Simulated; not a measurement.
# RbZn4As3, PBE: a self-consistent calculation at fixed positions

Program: an electronic-structure code (development build), plane waves with its own PAW datasets. The cell is strained, with displaced atoms. It was generated, and needn't be a real material.

## Input

Lengths are in Å, energies in eV and positions fractional. Keys for the starting density, mixing and convergence are left out.

```yaml
crystal:
  lattice:
    - [4.208098, -0.001088, 0.003398]
    - [-0.001088, 4.204405, -0.000326]
    - [0.008436, -0.000809, 10.448854]
  atoms:
    - { symbol: Rb, position: [0.021705, 0.98614, 0.492968] }
    - { symbol: Zn, position: [0.99066, 0.542955, 0.16875] }
    - { symbol: Zn, position: [0.470577, 0.992066, 0.176357] }
    - { symbol: Zn, position: [0.019481, 0.53223, 0.84898] }
    - { symbol: Zn, position: [0.50754, 0.013948, 0.849514] }
    - { symbol: As, position: [0.486785, 0.496691, 0.309151] }
    - { symbol: As, position: [0.487047, 0.460465, 0.706597] }
    - { symbol: As, position: [0.986995, 0.001204, 0.002693] }
kpoints:
  mp_grid: { grid: [4, 4, 2], shift: [0.5, 0.5, 0.0] }
magnetization:
  spin_polarized: false
scf:
  occupations: { method: methfessel_paxton, width: 0.0811 }
  lower_state_search: "off"
hamiltonian:
  pseudopotentials: { kind: paw }
  xc: pbe
basis:
  ecutwfc: 420
```

## Result

- Free energy: -31114.1480 eV per cell, -3889.2685 eV per atom (its zero depends on the PAW datasets)
- Energy extrapolated to zero smearing: -31114.1480 eV per cell
- Valence electrons: 102
- k-points at the start of the run: 16
- Spin: not polarised

Electrons near each atom are the smooth valence density's integral over a sphere (radii in Å: Rb 1.40, Zn 1.40, As 1.40). The spheres may overlap, only waves up to 11 Å⁻¹ are summed, and the values aren't ionic charges.

| Atom | Electrons |
|---|---|
| Rb 1 | 7.46 |
| Zn 2 | 11.20 |
| Zn 3 | 11.21 |
| Zn 4 | 11.22 |
| Zn 5 | 11.25 |
| As 6 | 14.14 |
| As 7 | 14.07 |
| As 8 | 14.16 |

Long-wave Fourier components of the smooth valence density, as its integral over the cell times exp(-iG·r), in electrons:

| h k l | d, Å | Re | Im |
|---|---|---|---|
| 0 0 1 | 10.449 | 21.3 | -1.79 |
| 0 0 2 | 5.224 | -19.5 | 4.74 |
| 1 0 0 | 4.208 | -6.33 | -3.76 |
| 0 1 0 | 4.204 | -5.56 | 1.40 |
| 1 0 1 | 3.906 | 13.5 | 0.63 |
| 1 0 -1 | 3.901 | 14.5 | 2.16 |
| 0 1 -1 | 3.901 | 9.08 | 3.24 |
| 0 1 1 | 3.900 | 17.7 | 1.53 |
| 0 0 3 | 3.483 | -11.1 | 3.44 |
| 1 0 2 | 3.280 | 32.7 | 0.26 |
| 0 1 -2 | 3.276 | 30.9 | 2.36 |
| 0 1 2 | 3.275 | 31.2 | -0.54 |
| 1 0 -2 | 3.275 | 32.6 | 4.85 |
| 1 -1 0 | 2.975 | 0.98 | -5.92 |

This state isn't known to be the ground state.
